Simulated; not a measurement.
# OH2, r2SCAN: a self-consistent calculation at fixed positions

Program: an electronic-structure code (development build), plane waves with its own PAW datasets. The cell is a known structure type with other elements put in, at an estimated volume. It was generated, and needn't be a real material.

## Input

Lengths are in Å, energies in eV and positions fractional. Keys for the starting density, mixing and convergence are left out.

```yaml
crystal:
  lattice:
    - [0.0, 2.111931, 2.111931]
    - [2.111931, 0.0, 2.111931]
    - [2.111931, 2.111931, 0.0]
  atoms:
    - { symbol: O, position: [0.0, 0.0, 0.0] }
    - { symbol: H, position: [0.25, 0.25, 0.25] }
    - { symbol: H, position: [0.75, 0.75, 0.75] }
kpoints:
  mp_grid: { grid: [7, 7, 7], shift: [0.0, 0.0, 0.0] }
magnetization:
  spin_polarized: false
scf:
  occupations: { method: tetrahedron }
  lower_state_search: "off"
hamiltonian:
  pseudopotentials: { kind: paw }
  xc: r2scan
basis:
  ecutwfc: 500
```

## Result

- Free energy: -595.7147 eV per cell, -198.5716 eV per atom (its zero depends on the PAW datasets)
- Valence electrons: 8
- k-points at the start of the run: 20
- Spin: not polarised

Electrons near each atom are the smooth valence density's integral over a sphere (radii in Å: O 0.95, H 0.66). The spheres may overlap, only waves up to 11 Å⁻¹ are summed, and the values aren't ionic charges.

| Atom | Electrons |
|---|---|
| O 1 | 5.45 |
| H 2 | 0.34 |
| H 3 | 0.34 |

Long-wave Fourier components of the smooth valence density, as the integral over the cell of the density times exp(-iG·r), in electrons:

| h k l | d, Å | Re | Im |
|---|---|---|---|
| 0 0 1 | 2.439 | 3.72 | 0.00 |
| 0 1 0 | 2.439 | 3.72 | 0.00 |
| 1 0 0 | 2.439 | 3.72 | 0.00 |
| 1 1 1 | 2.439 | 3.72 | 0.00 |
| 0 1 1 | 2.112 | 2.65 | 0.00 |
| 1 0 1 | 2.112 | 2.65 | 0.00 |
| 1 1 0 | 2.112 | 2.65 | 0.00 |
| 0 1 -1 | 1.493 | 1.94 | 0.00 |
| 1 0 -1 | 1.493 | 1.94 | 0.00 |
| 1 1 2 | 1.493 | 1.94 | 0.00 |
| 1 2 1 | 1.493 | 1.94 | 0.00 |
| 1 -1 0 | 1.493 | 1.94 | 0.00 |
| 2 1 1 | 1.493 | 1.94 | 0.00 |
| 0 1 2 | 1.274 | 1.14 | 0.00 |

This state isn't known to be the ground state.
